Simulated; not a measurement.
# Pt4Sb8, PBEsol: a self-consistent calculation at fixed positions

Program: an electronic-structure code (development build), plane waves with its own PAW datasets. The cell is a known structure type with other elements put in, at an estimated volume, with no exact symmetry. It was generated, and needn't be a real material.

## Input

Lengths are in Å, energies in eV and positions fractional. Keys for the starting density, mixing and convergence are left out.

```yaml
crystal:
  lattice:
    - [6.4111755, -0.06384242, -0.03332483]
    - [-0.06384242, 6.62781821, 0.10250674]
    - [-0.03332483, 0.10250674, 6.30441799]
  atoms:
    - { symbol: Pt, position: [0.009578, 0.05991, 0.999542] }
    - { symbol: Pt, position: [0.496691, 0.989437, 0.513352] }
    - { symbol: Pt, position: [0.500797, 0.480809, 0.015211] }
    - { symbol: Pt, position: [0.992532, 0.467307, 0.478371] }
    - { symbol: Sb, position: [0.361507, 0.328223, 0.389683] }
    - { symbol: Sb, position: [0.096547, 0.572095, 0.912282] }
    - { symbol: Sb, position: [0.889078, 0.115225, 0.654691] }
    - { symbol: Sb, position: [0.5931, 0.854355, 0.130026] }
    - { symbol: Sb, position: [0.58493, 0.630523, 0.613481] }
    - { symbol: Sb, position: [0.888821, 0.375973, 0.141678] }
    - { symbol: Sb, position: [0.110773, 0.865975, 0.404155] }
    - { symbol: Sb, position: [0.384753, 0.081033, 0.904609] }
kpoints:
  mp_grid: { grid: [3, 3, 3], shift: [0.0, 0.0, 0.5] }
magnetization:
  spin_polarized: false
scf:
  occupations: { method: fermi_dirac, width: 0.1318 }
  lower_state_search: "off"
hamiltonian:
  pseudopotentials: { kind: paw }
  xc: pbesol
basis:
  ecutwfc: 420
```

## Result

- Free energy: -100800.0353 eV per cell, -8400.0029 eV per atom (its zero depends on the PAW datasets)
- Energy extrapolated to zero smearing: -100799.9334 eV per cell
- Valence electrons: 192
- k-points at the start of the run: 14
- Spin: not polarised

Electrons near each atom are the smooth valence density's integral over a sphere (radii in Å: Pt 1.40, Sb 1.40). The spheres may overlap, only waves up to 11 Å⁻¹ are summed, and the values aren't ionic charges.

| Atom | Electrons |
|---|---|
| Pt 1 | 17.36 |
| Pt 2 | 17.28 |
| Pt 3 | 17.06 |
| Pt 4 | 17.26 |
| Sb 5 | 13.26 |
| Sb 6 | 13.31 |
| Sb 7 | 13.42 |
| Sb 8 | 13.30 |
| Sb 9 | 13.17 |
| Sb 10 | 13.79 |
| Sb 11 | 13.15 |
| Sb 12 | 13.41 |

Long-wave Fourier components of the smooth valence density, as its integral over the cell times exp(-iG·r), in electrons:

| h k l | d, Å | Re | Im |
|---|---|---|---|
| 0 1 0 | 6.624 | 1.00 | -10.4 |
| 1 0 0 | 6.410 | 0.39 | -4.25 |
| 0 0 1 | 6.302 | 1.17 | -4.17 |
| 1 -1 0 | 4.652 | -3.72 | 9.70 |
| 0 1 1 | 4.639 | -3.71 | 1.57 |
| 1 1 0 | 4.563 | -8.62 | -16.0 |
| 1 0 -1 | 4.516 | 2.46 | 1.16 |
| 0 1 -1 | 4.495 | -2.54 | -12.6 |
| 1 0 1 | 4.471 | -0.46 | -0.74 |
| 1 -1 -1 | 3.796 | 20.1 | 1.04 |
| 1 1 1 | 3.722 | 16.1 | 2.21 |
| 1 -1 1 | 3.691 | 10.5 | 4.71 |
| 1 1 -1 | 3.670 | 16.5 | -8.96 |
| 0 2 0 | 3.312 | 45.4 | 2.60 |

This state isn't known to be the ground state.
